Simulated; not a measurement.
# S8Pt4Rb8, r2SCAN: a self-consistent calculation at fixed positions

Program: an electronic-structure code (development build), plane waves with its own PAW datasets. The cell is strained, with displaced atoms. It was generated, and needn't be a real material.

## Input

Lengths are in Å, energies in eV and positions fractional. Keys for the starting density, mixing and convergence are left out.

```yaml
crystal:
  lattice:
    - [-0.0413, -0.093785, 7.105118]
    - [9.770922, -6.740414, 3.590994]
    - [5.077109, 3.600459, -1.851491]
  atoms:
    - { symbol: S, position: [0.390879, 0.391213, 0.253442] }
    - { symbol: S, position: [0.332126, 0.903076, 0.181308] }
    - { symbol: S, position: [0.883338, 0.391547, 0.185802] }
    - { symbol: S, position: [0.842299, 0.894728, 0.202298] }
    - { symbol: S, position: [0.165685, 0.098055, 0.810704] }
    - { symbol: S, position: [0.122569, 0.600158, 0.775139] }
    - { symbol: S, position: [0.636859, 0.143246, 0.780921] }
    - { symbol: S, position: [0.662649, 0.601526, 0.824943] }
    - { symbol: Pt, position: [0.996391, 0.997516, 0.000881] }
    - { symbol: Pt, position: [0.008409, 0.497014, 0.988658] }
    - { symbol: Pt, position: [0.485812, 0.997564, 0.973774] }
    - { symbol: Pt, position: [0.485759, 0.506691, 0.997191] }
    - { symbol: Rb, position: [0.255423, 0.337332, 0.672167] }
    - { symbol: Rb, position: [0.284333, 0.829777, 0.693846] }
    - { symbol: Rb, position: [0.758117, 0.336946, 0.695405] }
    - { symbol: Rb, position: [0.765957, 0.831373, 0.696701] }
    - { symbol: Rb, position: [0.238183, 0.179098, 0.286414] }
    - { symbol: Rb, position: [0.238111, 0.672146, 0.286113] }
    - { symbol: Rb, position: [0.74741, 0.180945, 0.305343] }
    - { symbol: Rb, position: [0.758619, 0.660532, 0.344922] }
kpoints:
  mp_grid: { grid: [3, 2, 3], shift: [0.5, 0.0, 0.5] }
magnetization:
  spin_polarized: false
scf:
  occupations: { method: methfessel_paxton, width: 0.1822 }
  lower_state_search: "off"
hamiltonian:
  pseudopotentials: { kind: paw }
  xc: r2scan
basis:
  ecutwfc: 500
```

## Result

- Free energy: -83634.5899 eV per cell, -4181.7295 eV per atom (its zero depends on the PAW datasets)
- Energy extrapolated to zero smearing: -83634.5899 eV per cell
- Valence electrons: 192
- k-points at the start of the run: 10
- Spin: not polarised

Electrons near each atom are the smooth valence density's integral over a sphere (radii in Å: S 1.32, Pt 1.40, Rb 1.40). The spheres may overlap, only waves up to 11 Å⁻¹ are summed, and the values aren't ionic charges.

| Atom | Electrons |
|---|---|
| S 1 | 5.53 |
| S 2 | 5.79 |
| S 3 | 5.66 |
| S 4 | 5.59 |
| S 5 | 5.92 |
| S 6 | 5.75 |
| S 7 | 5.45 |
| S 8 | 5.70 |
| Pt 9 | 17.41 |
| Pt 10 | 17.61 |
| Pt 11 | 17.52 |
| Pt 12 | 17.23 |
| Rb 13 | 7.54 |
| Rb 14 | 7.50 |
| Rb 15 | 7.55 |
| Rb 16 | 7.51 |
| Rb 17 | 7.53 |
| Rb 18 | 7.50 |
| Rb 19 | 7.52 |
| Rb 20 | 7.52 |

Long-wave Fourier components of the smooth valence density, as the integral over the cell of the density times exp(-iG·r), in electrons:

| h k l | d, Å | Re | Im |
|---|---|---|---|
| 0 1 0 | 11.114 | -2.51 | -0.88 |
| 1 1 0 | 6.668 | -0.92 | -0.60 |
| 1 0 0 | 6.252 | 1.10 | -2.82 |
| 0 1 1 | 6.097 | 1.39 | 2.03 |
| 0 0 1 | 5.811 | 53.3 | 3.83 |
| 0 2 0 | 5.557 | 40.4 | 1.84 |
| 1 0 -1 | 5.454 | 2.62 | -0.79 |
| 1 2 0 | 5.301 | 1.88 | -4.52 |
| 0 2 1 | 4.977 | 63.5 | 3.05 |
| 1 1 -1 | 4.919 | 0.59 | 1.30 |
| 1 -1 -1 | 4.874 | -3.04 | 5.59 |
| 1 -1 0 | 4.721 | -1.29 | -1.64 |
| 0 1 -1 | 4.540 | 3.60 | 0.60 |
| 1 1 1 | 3.988 | 2.70 | -7.71 |

This state isn't known to be the ground state.
